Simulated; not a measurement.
# Fe2Ti2O6, PBE +U: a self-consistent calculation at fixed positions

Program: an electronic-structure code (development build), plane waves with its own PAW datasets. The cell matches entry 9000910 of the Crystallography Open Database, at 0.989 times its volume per atom.

## Input

Lengths are in Å, energies in eV and positions fractional. Keys for the starting density, mixing and convergence are left out.

```yaml
crystal:
  lattice:
    - [2.56098232, 1.47858722, 4.72392944]
    - [-2.56098232, 1.47858722, 4.72392944]
    - [0.0, -2.95716447, 4.72392944]
  atoms:
    - { symbol: Fe, position: [0.35732, 0.35732, 0.35732], spin: 4.0 }
    - { symbol: Fe, position: [0.64268, 0.64268, 0.64268], spin: -4.0 }
    - { symbol: Ti, position: [0.14748, 0.14748, 0.14748], spin: 1.0 }
    - { symbol: Ti, position: [0.85252, 0.85252, 0.85252], spin: -1.0 }
    - { symbol: O, position: [0.56342, 0.95099, 0.21984] }
    - { symbol: O, position: [0.21984, 0.56342, 0.95099] }
    - { symbol: O, position: [0.95099, 0.21984, 0.56342] }
    - { symbol: O, position: [0.43658, 0.04901, 0.78016] }
    - { symbol: O, position: [0.78016, 0.43658, 0.04901] }
    - { symbol: O, position: [0.04901, 0.78016, 0.43658] }
kpoints:
  mp_grid: { grid: [4, 4, 4], shift: [0.0, 0.0, 0.0] }
magnetization:
  spin_polarized: true
scf:
  occupations: { method: fermi_dirac }
hamiltonian:
  pseudopotentials: { kind: paw }
  xc: pbe
  hubbard:
    projectors: all-electron-ortho-atomic
    sites:
      - { species: Fe, l: d, u_eff: 5.97 }
      - { species: Ti, l: d, u_eff: 1.29 }
basis:
  ecutwfc: 420
```

## Result

- Free energy: -17367.1891 eV per cell, -1736.7189 eV per atom (its zero depends on the PAW datasets)
- Energy extrapolated to zero smearing: -17367.1891 eV per cell
- Valence electrons: 92
- k-points at the start of the run: 36 (the crystal's symmetry wasn't imposed)
- Spin: collinear
- Total spin moment of the cell: about 0.0 μB

Electrons near each atom are the smooth valence density's integral over a sphere (radii in Å: Fe 1.40, Ti 1.40, O 0.95). The spheres may overlap, only waves up to 11 Å⁻¹ are summed, and the values aren't ionic charges. The spin moments are the program's own, from other spheres that don't overlap.

| Atom | Electrons | Spin moment, μB |
|---|---|---|
| Fe 1 | 15.30 | 3.44 |
| Fe 2 | 15.30 | -3.44 |
| Ti 3 | 11.95 | -0.01 |
| Ti 4 | 11.95 | 0.01 |
| O 5 | 5.76 | 0.00 |
| O 6 | 5.76 | 0.00 |
| O 7 | 5.76 | 0.00 |
| O 8 | 5.76 | 0.00 |
| O 9 | 5.76 | 0.00 |
| O 10 | 5.76 | 0.00 |

Long-wave Fourier components of the smooth valence density, as its integral over the cell times exp(-iG·r), in electrons:

| h k l | d, Å | Re | Im |
|---|---|---|---|
| 1 1 1 | 4.724 | 3.71 | 0.00 |
| 1 0 0 | 4.233 | -3.34 | 0.00 |
| 0 1 0 | 4.233 | -3.38 | 0.00 |
| 0 0 1 | 4.233 | -3.35 | 0.00 |
| 1 1 0 | 3.760 | -13.3 | 0.00 |
| 1 0 1 | 3.760 | -13.3 | 0.00 |
| 0 1 1 | 3.760 | -13.3 | 0.00 |
| 2 1 1 | 2.768 | -28.5 | 0.00 |
| 1 2 1 | 2.768 | -28.7 | 0.00 |
| 1 1 2 | 2.768 | -28.4 | 0.00 |
| 1 0 -1 | 2.561 | 21.4 | 0.00 |
| 0 1 -1 | 2.561 | 21.5 | 0.00 |
| 1 -1 0 | 2.561 | 21.4 | 0.00 |
| 2 2 1 | 2.388 | 2.40 | 0.00 |

This state isn't known to be the ground state.
